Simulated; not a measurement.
# Y2Ge2O7, r2SCAN: a self-consistent calculation at fixed positions

Program: an electronic-structure code (development build), plane waves with its own PAW datasets. The cell is a known structure type with other elements put in, at an estimated volume. It was generated, and needn't be a real material.

## Input

Lengths are in Å, energies in eV and positions fractional. Keys for the starting density, mixing and convergence are left out.

```yaml
crystal:
  lattice:
    - [3.484911, 4.546772, 0.0]
    - [3.484911, -4.546772, 0.0]
    - [0.972813, 0.0, -4.687657]
  atoms:
    - { symbol: "Y", position: [0.30629, 0.69371, 0.0] }
    - { symbol: "Y", position: [0.69371, 0.30629, 0.0] }
    - { symbol: Ge, position: [0.21793, 0.21793, 0.58666] }
    - { symbol: Ge, position: [0.78207, 0.78207, 0.41334] }
    - { symbol: O, position: [0.0, 0.0, 0.5] }
    - { symbol: O, position: [0.3796, 0.3796, 0.2845] }
    - { symbol: O, position: [0.6204, 0.6204, 0.7155] }
    - { symbol: O, position: [0.38517, 0.08623, 0.7777] }
    - { symbol: O, position: [0.91377, 0.61483, 0.2223] }
    - { symbol: O, position: [0.61483, 0.91377, 0.2223] }
    - { symbol: O, position: [0.08623, 0.38517, 0.7777] }
kpoints:
  mp_grid: { grid: [4, 4, 4], shift: [0.0, 0.0, 0.0] }
magnetization:
  spin_polarized: false
scf:
  occupations: { method: fermi_dirac, width: 0.0111 }
  lower_state_search: "off"
hamiltonian:
  pseudopotentials: { kind: paw }
  xc: r2scan
basis:
  ecutwfc: 500
```

## Result

- Free energy: -20316.9110 eV per cell, -1846.9919 eV per atom (its zero depends on the PAW datasets)
- Energy extrapolated to zero smearing: -20316.9110 eV per cell
- Valence electrons: 92
- k-points at the start of the run: 24
- Spin: not polarised

Electrons near each atom are the smooth valence density's integral over a sphere (radii in Å: Y 1.40, Ge 1.40, O 0.95). The spheres may overlap, only waves up to 11 Å⁻¹ are summed, and the values aren't ionic charges.

| Atom | Electrons |
|---|---|
| Y 1 | 8.88 |
| Y 2 | 8.88 |
| Ge 3 | 16.42 |
| Ge 4 | 16.42 |
| O 5 | 6.06 |
| O 6 | 5.94 |
| O 7 | 5.94 |
| O 8 | 5.90 |
| O 9 | 5.90 |
| O 10 | 5.90 |
| O 11 | 5.90 |

Long-wave Fourier components of the smooth valence density, as its integral over the cell times exp(-iG·r), in electrons:

| h k l | d, Å | Re | Im |
|---|---|---|---|
| 0 1 0 | 5.458 | -2.35 | 0.00 |
| 1 0 0 | 5.458 | -2.35 | 0.00 |
| 0 0 1 | 4.688 | -8.36 | 0.00 |
| 1 -1 0 | 4.547 | 21.1 | 0.00 |
| 0 1 1 | 3.882 | 4.26 | 0.00 |
| 1 0 1 | 3.882 | 4.26 | 0.00 |
| 1 1 0 | 3.412 | -20.7 | 0.00 |
| 0 1 -1 | 3.301 | -25.3 | 0.00 |
| 1 0 -1 | 3.301 | -25.3 | 0.00 |
| 1 -1 1 | 3.264 | -33.4 | 0.00 |
| 1 -1 -1 | 3.264 | -33.4 | 0.00 |
| 1 1 1 | 3.072 | 34.1 | 0.00 |
| 1 -2 0 | 2.770 | 8.55 | 0.00 |
| 2 -1 0 | 2.770 | 8.55 | 0.00 |

This state isn't known to be the ground state.
